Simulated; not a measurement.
# RuGa, PBE0: a self-consistent calculation at fixed positions

Program: an electronic-structure code (development build), plane waves with its own PAW datasets. The cell is a known structure type with other elements put in, at an estimated volume. It was generated, and needn't be a real material.

## Input

Lengths are in Å, energies in eV and positions fractional. Keys for the starting density, mixing and convergence are left out.

```yaml
crystal:
  lattice:
    - [2.965759, 0.0, 0.0]
    - [0.0, 2.965759, 0.0]
    - [0.0, 0.0, 2.965759]
  atoms:
    - { symbol: Ru, position: [0.5, 0.5, 0.5], spin: 2.0 }
    - { symbol: Ga, position: [0.0, 0.0, 0.0] }
kpoints:
  mp_grid: { grid: [4, 4, 4], shift: [0, 0, 0] }
magnetization:
  spin_polarized: true
scf:
  occupations: { method: fermi_dirac }
hamiltonian:
  pseudopotentials: { kind: paw }
  xc: pbe0
basis:
  ecutwfc: 420
```

## Result

The hybrid ran on the mesh above. Its free energy and density were then corrected to a 6×6×6 mesh, by adding the change that a PBE run showed between the two meshes.

- Free energy: -9664.2065 eV per cell, -4832.1033 eV per atom (its zero depends on the PAW datasets)
- Valence electrons: 29
- k-points at the start of the run: 10
- Spin: collinear
- Total spin moment of the cell: about 0.1 μB

Electrons near each atom are the smooth valence density's integral over a sphere (radii in Å: Ru 1.40, Ga 1.40). The spheres may overlap, only waves up to 11 Å⁻¹ are summed, and the values aren't ionic charges. The spin moments are the program's own, from other spheres that don't overlap.

| Atom | Electrons | Spin moment, μB |
|---|---|---|
| Ru 1 | 15.65 | 0.17 |
| Ga 2 | 12.57 | -0.01 |

Long-wave Fourier components of the smooth valence density, as its integral over the cell times exp(-iG·r), in electrons:

| h k l | d, Å | Re | Im |
|---|---|---|---|
| 0 0 1 | 2.966 | -0.59 | 0.00 |
| 0 1 0 | 2.966 | -0.59 | 0.00 |
| 1 0 0 | 2.966 | -0.59 | 0.00 |
| 0 1 1 | 2.097 | 13.4 | 0.00 |
| 0 1 -1 | 2.097 | 13.4 | 0.00 |
| 1 0 1 | 2.097 | 13.4 | 0.00 |
| 1 0 -1 | 2.097 | 13.4 | 0.00 |
| 1 1 0 | 2.097 | 13.4 | 0.00 |
| 1 -1 0 | 2.097 | 13.4 | 0.00 |
| 1 1 1 | 1.712 | 1.82 | 0.00 |
| 1 1 -1 | 1.712 | 1.82 | 0.00 |
| 1 -1 1 | 1.712 | 1.82 | 0.00 |
| 1 -1 -1 | 1.712 | 1.82 | 0.00 |
| 0 0 2 | 1.483 | 8.31 | 0.00 |

This state isn't known to be the ground state.
